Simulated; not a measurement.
# BeYb2Ge2, r2SCAN: a self-consistent calculation at fixed positions

Program: an electronic-structure code (development build), plane waves with its own PAW datasets. The cell is a known structure type with other elements put in, at an estimated volume. It was generated, and needn't be a real material.

## Input

Lengths are in Å, energies in eV and positions fractional. Keys for the starting density, mixing and convergence are left out.

```yaml
crystal:
  lattice:
    - [0.0, 4.296134, 0.0]
    - [4.296134, 0.0, 0.0]
    - [2.148067, 2.148067, -4.960435]
  atoms:
    - { symbol: Be, position: [0.0, 0.0, 0.0] }
    - { symbol: Yb, position: [0.75, 0.25, 0.5] }
    - { symbol: Yb, position: [0.25, 0.75, 0.5] }
    - { symbol: Ge, position: [0.379, 0.379, 0.242] }
    - { symbol: Ge, position: [0.621, 0.621, 0.758] }
kpoints:
  mp_grid: { grid: [5, 5, 4], shift: [0.5, 0.5, 0.5] }
magnetization:
  spin_polarized: false
scf:
  occupations: { method: fermi_dirac }
  lower_state_search: standard
hamiltonian:
  pseudopotentials: { kind: paw }
  xc: r2scan
basis:
  ecutwfc: 500
```

## Result

- Free energy: -36305.9455 eV per cell, -7261.1891 eV per atom (its zero depends on the PAW datasets)
- Energy extrapolated to zero smearing: -36305.8592 eV per cell
- Valence electrons: 78
- k-points at the start of the run: 30
- Spin: not polarised

Electrons near each atom are the smooth valence density's integral over a sphere (radii in Å: Be 1.31, Yb 1.40, Ge 1.40). The spheres may overlap, only waves up to 11 Å⁻¹ are summed, and the values aren't ionic charges.

| Atom | Electrons |
|---|---|
| Be 1 | 1.20 |
| Yb 2 | 22.66 |
| Yb 3 | 22.66 |
| Ge 4 | 13.53 |
| Ge 5 | 13.53 |

Long-wave Fourier components of the smooth valence density, as its integral over the cell times exp(-iG·r), in electrons:

| h k l | d, Å | Re | Im |
|---|---|---|---|
| 0 0 1 | 4.960 | -38.5 | 0.00 |
| 0 1 0 | 3.942 | -15.2 | 0.00 |
| 0 1 1 | 3.942 | -15.2 | 0.00 |
| 1 0 0 | 3.942 | -15.2 | 0.00 |
| 1 0 1 | 3.942 | -15.2 | 0.00 |
| 1 1 1 | 3.038 | -13.0 | 0.00 |
| 1 -1 0 | 3.038 | -13.0 | 0.00 |
| 0 1 2 | 2.620 | 11.9 | 0.00 |
| 0 1 -1 | 2.620 | 11.9 | 0.00 |
| 1 0 2 | 2.620 | 11.9 | 0.00 |
| 1 0 -1 | 2.620 | 11.9 | 0.00 |
| 1 1 0 | 2.591 | 30.8 | 0.00 |
| 1 1 2 | 2.591 | 30.8 | 0.00 |
| 1 -1 1 | 2.591 | 30.8 | 0.00 |

This state isn't known to be the ground state.
